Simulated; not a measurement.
# F6TiRb2K, a composed functional: a self-consistent calculation at fixed positions

Program: an electronic-structure code (development build), plane waves with its own PAW datasets. The cell is strained, with displaced atoms. It was generated, and needn't be a real material.

## Input

Lengths are in Å, energies in eV and positions fractional. Keys for the starting density, mixing and convergence are left out.

```yaml
crystal:
  lattice:
    - [-0.056215, 4.345201, 4.4337]
    - [4.38318, -0.033729, 4.411215]
    - [4.32872, 4.268255, 0.020732]
  atoms:
    - { symbol: F, position: [0.794009, 0.216978, 0.247452] }
    - { symbol: F, position: [0.238177, 0.786228, 0.198726] }
    - { symbol: F, position: [0.201093, 0.775609, 0.805585] }
    - { symbol: F, position: [0.809754, 0.200603, 0.78174] }
    - { symbol: F, position: [0.225853, 0.229823, 0.791084] }
    - { symbol: F, position: [0.764943, 0.78356, 0.224358] }
    - { symbol: Ti, position: [0.979991, 0.008213, 0.020932] }
    - { symbol: Rb, position: [0.257609, 0.234686, 0.258815] }
    - { symbol: Rb, position: [0.738355, 0.732496, 0.788502] }
    - { symbol: K, position: [0.498676, 0.493283, 0.50898] }
kpoints:
  mp_grid: { grid: [4, 4, 4], shift: [0.0, 0.0, 0.5] }
magnetization:
  spin_polarized: false
scf:
  occupations: { method: fermi_dirac }
  lower_state_search: "off"
hamiltonian:
  pseudopotentials: { kind: paw }
  xc: { exchange: { rpw86: 0.77, b88: 0.23 }, correlation: pbe }
basis:
  ecutwfc: 420
```

## Result

- Free energy: -15563.7678 eV per cell, -1556.3768 eV per atom (its zero depends on the PAW datasets)
- Energy extrapolated to zero smearing: -15563.6433 eV per cell
- Valence electrons: 81
- k-points at the start of the run: 32
- Spin: not polarised

Electrons near each atom are the smooth valence density's integral over a sphere (radii in Å: F 0.96, Ti 1.40, Rb 1.40, K 1.40). The spheres may overlap, only waves up to 11 Å⁻¹ are summed, and the values aren't ionic charges.

| Atom | Electrons |
|---|---|
| F 1 | 6.75 |
| F 2 | 6.75 |
| F 3 | 6.73 |
| F 4 | 6.78 |
| F 5 | 6.72 |
| F 6 | 6.73 |
| Ti 7 | 12.22 |
| Rb 8 | 7.44 |
| Rb 9 | 7.45 |
| K 10 | 7.99 |

Long-wave Fourier components of the smooth valence density, as the integral over the cell of the density times exp(-iG·r), in electrons:

| h k l | d, Å | Re | Im |
|---|---|---|---|
| 1 0 0 | 5.110 | 9.94 | 0.69 |
| 0 1 0 | 5.075 | 10.5 | -0.65 |
| 1 1 1 | 5.022 | 6.98 | -0.85 |
| 0 0 1 | 4.990 | 12.1 | -1.32 |
| 1 1 0 | 4.412 | 16.8 | -1.13 |
| 0 1 1 | 4.383 | 17.2 | 0.67 |
| 1 0 1 | 4.322 | 17.8 | 0.07 |
| 1 -1 0 | 3.118 | 12.7 | 3.13 |
| 1 0 -1 | 3.110 | 11.4 | -1.42 |
| 1 2 1 | 3.109 | 10.8 | 2.20 |
| 2 1 1 | 3.103 | 11.3 | 1.47 |
| 0 1 -1 | 3.072 | 11.7 | 5.49 |
| 1 1 2 | 3.039 | 11.4 | -1.44 |
| 2 1 0 | 2.668 | 4.48 | 0.84 |

This state isn't known to be the ground state.
